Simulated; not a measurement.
# Pt, r2SCAN: a self-consistent calculation at fixed positions

Program: an electronic-structure code (development build), plane waves with its own PAW datasets. The cell is a known structure type with other elements put in, then strained and with its atoms displaced. It was generated, and needn't be a real material.

## Input

Lengths are in Å, energies in eV and positions fractional. Keys for the starting density, mixing and convergence are left out.

```yaml
crystal:
  lattice:
    - [-0.033759, 2.002641, 1.964923]
    - [1.97868, -0.029803, 1.960966]
    - [1.957481, 1.977486, -0.008604]
  atoms:
    - { symbol: Pt, position: [0.036458, 0.983988, 0.998136] }
kpoints:
  mp_grid: { grid: [8, 8, 8], shift: [0.0, 0.5, 0.0] }
magnetization:
  spin_polarized: false
scf:
  occupations: { method: fermi_dirac }
  lower_state_search: "off"
hamiltonian:
  pseudopotentials: { kind: paw }
  xc: r2scan
basis:
  ecutwfc: 500
```

## Result

- Free energy: -12536.8032 eV per cell, -12536.8032 eV per atom (its zero depends on the PAW datasets)
- Energy extrapolated to zero smearing: -12536.7743 eV per cell
- Valence electrons: 18
- k-points at the start of the run: 256
- Spin: not polarised

Electrons near each atom are the smooth valence density's integral over a sphere (radii in Å: Pt 1.40). The spheres may overlap, only waves up to 11 Å⁻¹ are summed, and the values aren't ionic charges.

| Atom | Electrons |
|---|---|
| Pt 1 | 17.02 |

Long-wave Fourier components of the smooth valence density, as its integral over the cell times exp(-iG·r), in electrons:

| h k l | d, Å | Re | Im |
|---|---|---|---|
| 1 0 0 | 2.317 | 7.81 | -1.82 |
| 0 1 0 | 2.310 | 7.97 | 0.81 |
| 0 0 1 | 2.278 | 7.84 | 0.09 |
| 1 1 1 | 2.265 | 7.72 | -0.91 |
| 1 0 1 | 2.004 | 6.26 | -1.38 |
| 0 1 1 | 1.984 | 6.26 | 0.71 |
| 1 1 0 | 1.967 | 6.15 | -0.80 |
| 1 -1 0 | 1.430 | 2.74 | -0.94 |
| 0 1 -1 | 1.406 | 2.74 | 0.24 |
| 2 1 1 | 1.402 | 2.56 | -0.92 |
| 1 0 -1 | 1.402 | 2.63 | -0.65 |
| 1 2 1 | 1.393 | 2.66 | -0.04 |
| 1 1 2 | 1.391 | 2.65 | -0.28 |
| 1 -1 1 | 1.215 | 1.49 | -0.49 |

This state isn't known to be the ground state.
